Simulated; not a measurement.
# Se2PdO3, PBE0: a self-consistent calculation at fixed positions

Program: an electronic-structure code (development build), plane waves with its own PAW datasets. The cell is a known structure type with other elements put in, then strained and with its atoms displaced. It was generated, and needn't be a real material.

## Input

Lengths are in Å, energies in eV and positions fractional. Keys for the starting density, mixing and convergence are left out.

```yaml
crystal:
  lattice:
    - [0.071499, 0.028266, 3.559868]
    - [-0.041982, -3.950104, -0.030062]
    - [5.855763, 2.029525, -1.640635]
  atoms:
    - { symbol: Se, position: [0.431548, 0.368247, 0.738656] }
    - { symbol: Se, position: [0.705633, 0.638672, 0.274648] }
    - { symbol: Pd, position: [0.997244, 0.97564, 0.990772], spin: 1.0 }
    - { symbol: O, position: [0.96417, 0.441854, 0.962202] }
    - { symbol: O, position: [0.166616, 0.148801, 0.307264] }
    - { symbol: O, position: [0.824197, 0.900073, 0.692909] }
kpoints:
  mp_grid: { grid: [5, 5, 3], shift: [0, 0, 0] }
magnetization:
  spin_polarized: true
scf:
  occupations: { method: fermi_dirac }
hamiltonian:
  pseudopotentials: { kind: paw }
  xc: pbe0
basis:
  ecutwfc: 420
```

## Result

- Free energy: -19603.8986 eV per cell, -3267.3164 eV per atom (its zero depends on the PAW datasets)
- Energy extrapolated to zero smearing: -19603.8943 eV per cell
- Valence electrons: 68
- k-points at the start of the run: 38
- Spin: collinear
- Total spin moment of the cell: about -0.1 μB

Electrons near each atom are the smooth valence density's integral over a sphere (radii in Å: Se 1.40, Pd 1.40, O 0.95). The spheres may overlap, only waves up to 11 Å⁻¹ are summed, and the values aren't ionic charges. The spin moments are the program's own, from other spheres that don't overlap.

| Atom | Electrons | Spin moment, μB |
|---|---|---|
| Se 1 | 14.64 | 0.37 |
| Se 2 | 14.48 | -0.52 |
| Pd 3 | 18.36 | 0.01 |
| O 4 | 5.70 | 0.01 |
| O 5 | 5.55 | -0.49 |
| O 6 | 5.65 | 0.34 |

Long-wave Fourier components of the smooth valence density, as its integral over the cell times exp(-iG·r), in electrons:

| h k l | d, Å | Re | Im |
|---|---|---|---|
| 0 0 1 | 5.866 | 14.0 | 2.29 |
| 0 1 -1 | 3.768 | -3.70 | -0.33 |
| 0 1 0 | 3.718 | -0.30 | -0.40 |
| 1 0 0 | 3.444 | 7.97 | 7.67 |
| 1 0 -1 | 3.366 | 8.76 | 5.49 |
| 0 0 2 | 2.933 | -11.9 | 5.01 |
| 0 1 -2 | 2.809 | 15.0 | 3.19 |
| 0 1 1 | 2.749 | 16.1 | 0.09 |
| 1 0 1 | 2.687 | 20.6 | -5.21 |
| 1 -1 0 | 2.663 | 32.1 | -7.27 |
| 1 1 -1 | 2.624 | 32.2 | -9.00 |
| 1 0 -2 | 2.579 | 21.1 | -7.64 |
| 1 -1 1 | 2.467 | -0.70 | -0.75 |
| 1 1 0 | 2.409 | 1.90 | 0.97 |

This state isn't known to be the ground state.
